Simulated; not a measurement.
# Tm3SiMn3Ga2, PBE +U: a self-consistent calculation at fixed positions

Program: an electronic-structure code (development build), plane waves with its own PAW datasets. The cell is strained, with displaced atoms. It was generated, and needn't be a real material.

## Input

Lengths are in Å, energies in eV and positions fractional. Keys for the starting density, mixing and convergence are left out.

```yaml
crystal:
  lattice:
    - [3.494831, 6.052744, -0.001815]
    - [-3.494527, 6.052568, -0.000491]
    - [-0.000807, -0.000811, 4.257407]
  atoms:
    - { symbol: Tm, position: [0.561399, 0.427923, 0.509578], spin: 2.0 }
    - { symbol: Tm, position: [0.420859, 0.011677, 0.494071], spin: 2.0 }
    - { symbol: Tm, position: [0.002271, 0.559686, 0.502609], spin: 2.0 }
    - { symbol: Si, position: [0.998462, 0.005554, 0.506488], spin: 0.0 }
    - { symbol: Mn, position: [0.234652, 0.77523, 0.009645], spin: 4.5 }
    - { symbol: Mn, position: [0.756695, 0.993647, 0.991023], spin: 4.5 }
    - { symbol: Mn, position: [0.985241, 0.246788, 0.026982], spin: 4.5 }
    - { symbol: Ga, position: [0.326814, 0.340502, 0.997552], spin: 0.0 }
    - { symbol: Ga, position: [0.68607, 0.657104, 0.990588], spin: 0.0 }
kpoints:
  mp_grid: { grid: [3, 3, 4], shift: [0.0, 0.0, 0.0] }
magnetization:
  spin_polarized: true
scf:
  occupations: { method: methfessel_paxton, width: 0.0142 }
  lower_state_search: full
hamiltonian:
  pseudopotentials: { kind: paw }
  xc: pbe
  hubbard:
    projectors: atomic
    sites:
      - { species: Mn, l: d, u_eff: 1.72 }
      - { species: Tm, l: f, u_eff: 6.82 }
basis:
  ecutwfc: 420
```

## Result

- Free energy: -58629.9172 eV per cell, -6514.4352 eV per atom (its zero depends on the PAW datasets)
- Energy extrapolated to zero smearing: -58629.9172 eV per cell
- Valence electrons: 144
- k-points at the start of the run: 19
- Spin: collinear
- Total spin moment of the cell: about 0.6 μB

Electrons near each atom are the smooth valence density's integral over a sphere (radii in Å: Tm 1.40, Si 1.40, Mn 1.40, Ga 1.40). The spheres may overlap, only waves up to 11 Å⁻¹ are summed, and the values aren't ionic charges. The spin moments are the program's own, from other spheres that don't overlap.

| Atom | Electrons | Spin moment, μB |
|---|---|---|
| Tm 1 | 21.02 | -1.08 |
| Tm 2 | 21.03 | -1.05 |
| Tm 3 | 21.04 | -1.05 |
| Si 4 | 3.35 | -0.03 |
| Mn 5 | 14.03 | -4.01 |
| Mn 6 | 14.07 | 3.98 |
| Mn 7 | 14.14 | 3.83 |
| Ga 8 | 12.22 | -0.08 |
| Ga 9 | 12.26 | -0.07 |

Long-wave Fourier components of the smooth valence density, as its integral over the cell times exp(-iG·r), in electrons:

| h k l | d, Å | Re | Im |
|---|---|---|---|
| 1 0 0 | 6.053 | -8.32 | -0.64 |
| 0 1 0 | 6.053 | -11.1 | -2.81 |
| 1 1 0 | 6.053 | -11.6 | 0.30 |
| 0 0 1 | 4.257 | -0.17 | -0.49 |
| 1 -1 0 | 3.495 | -8.62 | -9.46 |
| 2 1 0 | 3.495 | -9.06 | 2.59 |
| 1 2 0 | 3.494 | -6.41 | -6.27 |
| 1 0 -1 | 3.483 | 18.6 | 5.67 |
| 1 1 -1 | 3.483 | 17.5 | -0.84 |
| 0 1 1 | 3.482 | 13.8 | 1.19 |
| 0 1 -1 | 3.482 | 16.4 | 4.54 |
| 1 1 1 | 3.482 | 12.2 | -0.58 |
| 1 0 1 | 3.482 | 14.1 | 1.09 |
| 2 0 0 | 3.026 | 15.3 | 3.54 |

This state isn't known to be the ground state. An open f shell has many self-consistent states, and a run often ends in a higher one.
